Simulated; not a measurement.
# Ge2Ag2Mg2, a composed functional: a self-consistent calculation at fixed positions

Program: an electronic-structure code (development build), plane waves with its own PAW datasets. The cell is a known structure type with other elements put in, then strained and with its atoms displaced. It was generated, and needn't be a real material.

## Input

Lengths are in Å, energies in eV and positions fractional. Keys for the starting density, mixing and convergence are left out.

```yaml
crystal:
  lattice:
    - [4.181789, -0.005187, 0.045646]
    - [-0.005187, 4.188887, 0.022625]
    - [0.071152, 0.035266, 6.715657]
  atoms:
    - { symbol: Ge, position: [0.241586, 0.269879, 0.745284] }
    - { symbol: Ge, position: [0.723468, 0.754629, 0.242495] }
    - { symbol: Ag, position: [0.740978, 0.225468, 0.976161] }
    - { symbol: Ag, position: [0.222034, 0.759298, 0.984864] }
    - { symbol: Mg, position: [0.291441, 0.273982, 0.334969] }
    - { symbol: Mg, position: [0.746933, 0.764532, 0.664129] }
kpoints:
  mp_grid: { grid: [4, 4, 3], shift: [0.5, 0.5, 0.0] }
magnetization:
  spin_polarized: false
scf:
  occupations: { method: fermi_dirac }
  lower_state_search: "off"
hamiltonian:
  pseudopotentials: { kind: paw }
  xc: { exchange: { pbe: 0.79, b88: 0.21 }, correlation: pbe }
basis:
  ecutwfc: 420
```

## Result

- Free energy: -27631.8532 eV per cell, -4605.3089 eV per atom (its zero depends on the PAW datasets)
- Energy extrapolated to zero smearing: -27631.8126 eV per cell
- Valence electrons: 86
- k-points at the start of the run: 24
- Spin: not polarised

Electrons near each atom are the smooth valence density's integral over a sphere (radii in Å: Ge 1.40, Ag 1.40, Mg 1.40). The spheres may overlap, only waves up to 11 Å⁻¹ are summed, and the values aren't ionic charges.

| Atom | Electrons |
|---|---|
| Ge 1 | 13.01 |
| Ge 2 | 12.91 |
| Ag 3 | 18.25 |
| Ag 4 | 18.26 |
| Mg 5 | 8.81 |
| Mg 6 | 8.82 |

Long-wave Fourier components of the smooth valence density, as its integral over the cell times exp(-iG·r), in electrons:

| h k l | d, Å | Re | Im |
|---|---|---|---|
| 0 0 1 | 6.714 | 25.4 | 4.22 |
| 0 1 0 | 4.189 | 1.66 | 0.30 |
| 1 0 0 | 4.181 | -1.74 | 0.34 |
| 1 0 1 | 3.584 | 10.1 | 4.78 |
| 0 1 1 | 3.571 | 12.2 | 1.36 |
| 0 1 -1 | 3.537 | -5.64 | 0.63 |
| 1 0 -1 | 3.515 | -4.74 | -3.24 |
| 0 0 2 | 3.357 | -1.23 | 4.98 |
| 1 -1 0 | 2.963 | 8.19 | 1.88 |
| 1 1 0 | 2.955 | -7.83 | 6.78 |
| 1 1 1 | 2.728 | 28.9 | 4.37 |
| 1 -1 1 | 2.719 | -30.5 | -4.33 |
| 1 -1 -1 | 2.703 | -28.3 | 1.25 |
| 1 1 -1 | 2.682 | 29.4 | -0.18 |

This state isn't known to be the ground state.
